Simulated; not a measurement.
# As4S7Li4, PBE: a self-consistent calculation at fixed positions

Program: an electronic-structure code (development build), plane waves with its own PAW datasets. The cell is a crystal's, with a point defect. It was generated, and needn't be a real material. It carries a charge of -2 e.

## Input

Lengths are in Å, energies in eV and positions fractional. Keys for the starting density, mixing and convergence are left out.

```yaml
crystal:
  lattice:
    - [3.830631, 2.855501, 5.140369]
    - [5.933838, -2.715031, -0.073045]
    - [2.078065, 5.233847, -4.85882]
  atoms:
    - { symbol: As, position: [0.439532, 0.113923, 0.11146] }
    - { symbol: As, position: [0.956408, 0.617876, 0.632774] }
    - { symbol: As, position: [0.414224, 0.155508, 0.570622] }
    - { symbol: As, position: [0.937809, 0.642997, 0.080424] }
    - { symbol: S, position: [0.131345, 0.367123, 0.411382] }
    - { symbol: S, position: [0.643374, 0.861957, 0.888922] }
    - { symbol: S, position: [0.080955, 0.391029, 0.851966] }
    - { symbol: S, position: [0.593569, 0.886976, 0.354162] }
    - { symbol: S, position: [0.116797, 0.853878, 0.64176] }
    - { symbol: S, position: [0.655667, 0.325258, 0.151836] }
    - { symbol: S, position: [0.11221, 0.886808, 0.126431] }
    - { symbol: Li, position: [0.370512, 0.630412, 0.372749] }
    - { symbol: Li, position: [0.870102, 0.137471, 0.876986] }
    - { symbol: Li, position: [0.370887, 0.61241, 0.874524] }
    - { symbol: Li, position: [0.88608, 0.130814, 0.369396] }
kpoints:
  mp_grid: { grid: [3, 3, 3], shift: [0.5, 0.0, 0.5] }
magnetization:
  spin_polarized: false
scf:
  occupations: { method: gaussian, width: 0.2872 }
hamiltonian:
  pseudopotentials: { kind: paw }
  xc: pbe
total_charge: -2
basis:
  ecutwfc: 420
```

## Result

- Free energy: -26552.7005 eV per cell, -1770.1800 eV per atom (its zero depends on the PAW datasets)
- Energy extrapolated to zero smearing: -26552.6015 eV per cell
- Valence electrons: 116
- k-points at the start of the run: 14
- Spin: not polarised

Electrons near each atom are the smooth valence density's integral over a sphere (radii in Å: As 1.40, S 1.32, Li 1.40). The spheres may overlap, only waves up to 11 Å⁻¹ are summed, and the values aren't ionic charges.

| Atom | Electrons |
|---|---|
| As 1 | 13.99 |
| As 2 | 14.37 |
| As 3 | 13.99 |
| As 4 | 14.02 |
| S 5 | 5.40 |
| S 6 | 5.29 |
| S 7 | 5.50 |
| S 8 | 5.34 |
| S 9 | 5.43 |
| S 10 | 5.35 |
| S 11 | 5.36 |
| Li 12 | 2.50 |
| Li 13 | 2.60 |
| Li 14 | 2.44 |
| Li 15 | 2.69 |

Long-wave Fourier components of the smooth valence density, as the integral over the cell of the density times exp(-iG·r), in electrons:

| h k l | d, Å | Re | Im |
|---|---|---|---|
| 0 0 1 | 7.430 | 3.89 | -2.93 |
| 1 0 0 | 6.648 | 6.80 | -5.24 |
| 0 1 0 | 6.184 | 3.60 | 2.31 |
| 1 1 0 | 5.480 | -42.0 | 22.0 |
| 1 0 -1 | 5.034 | -0.96 | -1.78 |
| 1 0 1 | 4.879 | 4.20 | 19.8 |
| 0 1 -1 | 4.800 | 5.76 | 12.1 |
| 0 1 1 | 4.708 | -5.16 | -1.55 |
| 1 1 -1 | 4.504 | 3.79 | 4.10 |
| 1 1 1 | 4.322 | 1.26 | -4.16 |
| 1 -1 0 | 3.945 | -18.2 | -31.0 |
| 0 0 2 | 3.715 | 11.9 | -29.5 |
| 1 -1 -1 | 3.493 | -0.50 | -3.44 |
| 1 -1 1 | 3.476 | -4.32 | -1.69 |

This state isn't known to be the ground state.
